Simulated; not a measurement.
# ScBi, PBE: a self-consistent calculation at fixed positions

Program: an electronic-structure code (development build), plane waves with its own PAW datasets. The cell is a known structure type with other elements put in, at an estimated volume. It was generated, and needn't be a real material.

## Input

Lengths are in Å, energies in eV and positions fractional. Keys for the starting density, mixing and convergence are left out.

```yaml
crystal:
  lattice:
    - [0.0, 3.051562, 3.051562]
    - [3.051562, 0.0, 3.051562]
    - [3.051562, 3.051562, 0.0]
  atoms:
    - { symbol: Sc, position: [0.0, 0.0, 0.0] }
    - { symbol: Bi, position: [0.5, 0.5, 0.5] }
kpoints:
  mp_grid: { grid: [5, 5, 5], shift: [0.0, 0.0, 0.0] }
magnetization:
  spin_polarized: false
scf:
  occupations: { method: fermi_dirac }
  lower_state_search: "off"
hamiltonian:
  pseudopotentials: { kind: paw }
  xc: pbe
basis:
  ecutwfc: 420
```

## Result

- Free energy: -14533.7081 eV per cell, -7266.8540 eV per atom (its zero depends on the PAW datasets)
- Energy extrapolated to zero smearing: -14533.7003 eV per cell
- Valence electrons: 26
- k-points at the start of the run: 10
- Spin: not polarised

Electrons near each atom are the smooth valence density's integral over a sphere (radii in Å: Sc 1.40, Bi 1.40). The spheres may overlap, only waves up to 11 Å⁻¹ are summed, and the values aren't ionic charges.

| Atom | Electrons |
|---|---|
| Sc 1 | 9.40 |
| Bi 2 | 13.04 |

Long-wave Fourier components of the smooth valence density, as its integral over the cell times exp(-iG·r), in electrons:

| h k l | d, Å | Re | Im |
|---|---|---|---|
| 0 0 1 | 3.524 | -2.21 | 0.00 |
| 0 1 0 | 3.524 | -2.21 | 0.00 |
| 1 0 0 | 3.524 | -2.21 | 0.00 |
| 1 1 1 | 3.524 | -2.21 | 0.00 |
| 0 1 1 | 3.052 | 14.4 | 0.00 |
| 1 0 1 | 3.052 | 14.4 | 0.00 |
| 1 1 0 | 3.052 | 14.4 | 0.00 |
| 0 1 -1 | 2.158 | 9.48 | 0.00 |
| 1 0 -1 | 2.158 | 9.48 | 0.00 |
| 1 1 2 | 2.158 | 9.48 | 0.00 |
| 1 2 1 | 2.158 | 9.48 | 0.00 |
| 1 -1 0 | 2.158 | 9.48 | 0.00 |
| 2 1 1 | 2.158 | 9.48 | 0.00 |
| 0 1 2 | 1.840 | 0.03 | 0.00 |

This state isn't known to be the ground state.
